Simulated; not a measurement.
# AuCl2GaMn3C, r2SCAN: a self-consistent calculation at fixed positions

Program: an electronic-structure code (development build), plane waves with its own PAW datasets. The cell is a stack of two films. It was generated, and needn't be a real material.

## Input

Lengths are in Å, energies in eV and positions fractional. Keys for the starting density, mixing and convergence are left out.

```yaml
crystal:
  lattice:
    - [3.879923, -0.036118, -0.002616]
    - [-0.98257, 3.554297, -0.023402]
    - [-0.006992, -0.068748, 10.304901]
  atoms:
    - { symbol: Au, position: [0.112953, 0.141865, 0.248406] }
    - { symbol: Cl, position: [0.396155, 0.781395, 0.401544] }
    - { symbol: Cl, position: [0.752778, 0.464648, 0.140287] }
    - { symbol: Ga, position: [0.102063, 0.572304, 0.86542] }
    - { symbol: Mn, position: [0.068812, 0.108186, 0.643939], spin: 4.5 }
    - { symbol: Mn, position: [0.585753, 0.558802, 0.631359], spin: 4.5 }
    - { symbol: Mn, position: [0.580245, 0.067108, 0.864883], spin: 4.5 }
    - { symbol: C, position: [0.563171, 0.034864, 0.625253] }
kpoints:
  mp_grid: { grid: [5, 5, 2], shift: [0.5, 0.5, 0.0] }
magnetization:
  spin_polarized: true
scf:
  occupations: { method: gaussian, width: 0.032 }
hamiltonian:
  pseudopotentials: { kind: paw }
  xc: r2scan
total_charge: -1
basis:
  ecutwfc: 500
```

## Result

- Free energy: -31071.3930 eV per cell, -3883.9241 eV per atom (its zero depends on the PAW datasets)
- Energy extrapolated to zero smearing: -31071.3926 eV per cell
- Valence electrons: 96
- k-points at the start of the run: 26
- Spin: collinear
- Total spin moment of the cell: about 9.8 μB

Electrons near each atom are the smooth valence density's integral over a sphere (radii in Å: Au 1.40, Cl 1.28, Ga 1.40, Mn 1.40, C 1.06). The spheres may overlap, only waves up to 11 Å⁻¹ are summed, and the values aren't ionic charges. The spin moments are the program's own, from other spheres that don't overlap.

| Atom | Electrons | Spin moment, μB |
|---|---|---|
| Au 1 | 17.88 | 0.00 |
| Cl 2 | 6.29 | 0.03 |
| Cl 3 | 6.33 | 0.01 |
| Ga 4 | 12.34 | -0.09 |
| Mn 5 | 15.02 | 2.85 |
| Mn 6 | 15.42 | 2.28 |
| Mn 7 | 14.34 | 3.56 |
| C 8 | 4.17 | -0.25 |

Long-wave Fourier components of the smooth valence density, as its integral over the cell times exp(-iG·r), in electrons:

| h k l | d, Å | Re | Im |
|---|---|---|---|
| 0 0 1 | 10.304 | -4.59 | 17.8 |
| 0 0 2 | 5.152 | -22.4 | -5.43 |
| 1 0 0 | 3.730 | 2.83 | -5.46 |
| 0 1 0 | 3.545 | 7.40 | -11.0 |
| 1 0 -1 | 3.513 | 11.5 | 13.1 |
| 1 0 1 | 3.502 | -4.14 | -7.98 |
| 0 0 3 | 3.435 | 0.89 | 32.3 |
| 0 1 -1 | 3.366 | 2.92 | 1.40 |
| 0 1 1 | 3.338 | -7.56 | -5.46 |
| 1 0 -2 | 3.028 | -19.0 | 9.58 |
| 1 -1 0 | 3.018 | 6.86 | 4.87 |
| 1 0 2 | 3.014 | -3.28 | 4.21 |
| 0 1 -2 | 2.939 | -0.81 | 7.08 |
| 0 1 2 | 2.902 | -14.5 | 15.8 |

This state isn't known to be the ground state.
